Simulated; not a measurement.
# AsH3, a composed functional: a self-consistent calculation at fixed positions

Program: an electronic-structure code (development build), plane waves with its own PAW datasets. The system is an isolated atom, molecule or cluster in a periodic box.

## Input

Lengths are in Å, energies in eV and positions fractional. Keys for the starting density, mixing and convergence are left out.

```yaml
crystal:
  lattice:
    - [10.364257, 0.0, 0.0]
    - [0.0, 9.298425, 0.0]
    - [0.0, 0.0, 10.483073]
  atoms:
    - { symbol: As, position: [0.501094729, 0.445296756, 0.481088644] }
    - { symbol: H, position: [0.558822297, 0.505546811, 0.605024345] }
    - { symbol: H, position: [0.399503661, 0.554703244, 0.45759794] }
    - { symbol: H, position: [0.600496339, 0.499446641, 0.394975655] }
kpoints:
  mp_grid: { grid: [1, 1, 1], shift: [0.0, 0.0, 0.0] }
magnetization:
  spin_polarized: false
scf:
  occupations: { method: gaussian, width: 0.0345 }
  lower_state_search: "off"
hamiltonian:
  pseudopotentials: { kind: paw }
  xc: { exchange: { rpbe: 0.34, b88: 0.66 }, correlation: lyp }
basis:
  ecutwfc: 420
```

## Result

- Free energy: -4912.5670 eV per cell, -1228.1418 eV per atom (its zero depends on the PAW datasets)
- Energy extrapolated to zero smearing: -4912.5670 eV per cell
- Valence electrons: 18
- k-points at the start of the run: 1
- Spin: not polarised

Electrons near each atom are the smooth valence density's integral over a sphere (radii in Å: As 1.40, H 0.66). The spheres may overlap, only waves up to 11 Å⁻¹ are summed, and the values aren't ionic charges.

| Atom | Electrons |
|---|---|
| As 1 | 14.52 |
| H 2 | 0.69 |
| H 3 | 0.73 |
| H 4 | 0.74 |

Long-wave Fourier components of the smooth valence density, as its integral over the cell times exp(-iG·r), in electrons:

| h k l | d, Å | Re | Im |
|---|---|---|---|
| 0 0 1 | 10.483 | -16.8 | -1.96 |
| 1 0 0 | 10.364 | -16.9 | 0.44 |
| 0 1 0 | 9.298 | -16.2 | -4.47 |
| 1 0 1 | 7.370 | 15.8 | 1.51 |
| 1 0 -1 | 7.370 | 15.8 | -2.02 |
| 0 1 1 | 6.956 | 14.6 | 6.04 |
| 0 1 -1 | 6.956 | 15.6 | 2.55 |
| 1 1 0 | 6.921 | 15.3 | 3.91 |
| 1 -1 0 | 6.921 | 15.0 | -4.83 |
| 1 1 1 | 5.776 | -13.9 | -5.55 |
| 1 1 -1 | 5.776 | -14.8 | -2.29 |
| 1 -1 1 | 5.776 | -14.5 | 2.96 |
| 1 -1 -1 | 5.776 | -13.5 | 6.00 |
| 0 0 2 | 5.242 | 13.8 | 3.49 |

This state isn't known to be the ground state.
